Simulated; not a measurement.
# PdMgSb2Sr, r2SCAN: a self-consistent calculation at fixed positions

Program: an electronic-structure code (development build), plane waves with its own PAW datasets. The cell is a crystal's, with a point defect. It was generated, and needn't be a real material.

## Input

Lengths are in Å, energies in eV and positions fractional. Keys for the starting density, mixing and convergence are left out.

```yaml
crystal:
  lattice:
    - [4.704417, 0.000526, -0.000136]
    - [-2.351753, 4.073701, -0.000621]
    - [-0.000226, -0.001324, 7.834756]
  atoms:
    - { symbol: Pd, position: [0.308333, 0.613847, 0.609173] }
    - { symbol: Mg, position: [0.684574, 0.239268, 0.351966] }
    - { symbol: Sb, position: [0.321341, 0.629188, 0.303822] }
    - { symbol: Sb, position: [0.642116, 0.283401, 0.722048] }
    - { symbol: Sr, position: [0.968038, 0.97715, 0.973096] }
kpoints:
  mp_grid: { grid: [5, 5, 3], shift: [0.0, 0.0, 0.5] }
magnetization:
  spin_polarized: false
scf:
  occupations: { method: gaussian, width: 0.2794 }
  lower_state_search: "off"
hamiltonian:
  pseudopotentials: { kind: paw }
  xc: r2scan
basis:
  ecutwfc: 500
```

## Result

- Free energy: -25467.9319 eV per cell, -5093.5864 eV per atom (its zero depends on the PAW datasets)
- Energy extrapolated to zero smearing: -25467.8704 eV per cell
- Valence electrons: 68
- k-points at the start of the run: 38
- Spin: not polarised

Electrons near each atom are the smooth valence density's integral over a sphere (radii in Å: Pd 1.40, Mg 1.40, Sb 1.40, Sr 1.40). The spheres may overlap, only waves up to 11 Å⁻¹ are summed, and the values aren't ionic charges.

| Atom | Electrons |
|---|---|
| Pd 1 | 17.31 |
| Mg 2 | 9.01 |
| Sb 3 | 13.40 |
| Sb 4 | 13.12 |
| Sr 5 | 7.96 |

Long-wave Fourier components of the smooth valence density, as its integral over the cell times exp(-iG·r), in electrons:

| h k l | d, Å | Re | Im |
|---|---|---|---|
| 0 0 1 | 7.835 | -17.1 | 5.23 |
| 1 0 0 | 4.074 | -13.9 | -6.05 |
| 0 1 0 | 4.074 | -13.9 | -0.52 |
| 1 -1 0 | 4.074 | -17.0 | 12.7 |
| 0 0 2 | 3.917 | -12.4 | -0.98 |
| 1 0 -1 | 3.615 | 16.7 | 9.92 |
| 0 1 -1 | 3.615 | 10.3 | -0.92 |
| 1 0 1 | 3.615 | 10.0 | 6.41 |
| 1 -1 1 | 3.615 | 22.4 | -8.64 |
| 1 -1 -1 | 3.614 | 8.67 | -10.5 |
| 0 1 1 | 3.614 | 20.7 | -3.39 |
| 1 0 -2 | 2.824 | 21.2 | -5.40 |
| 0 1 -2 | 2.824 | 1.50 | -0.09 |
| 1 -1 2 | 2.824 | 17.7 | 1.67 |

This state isn't known to be the ground state.
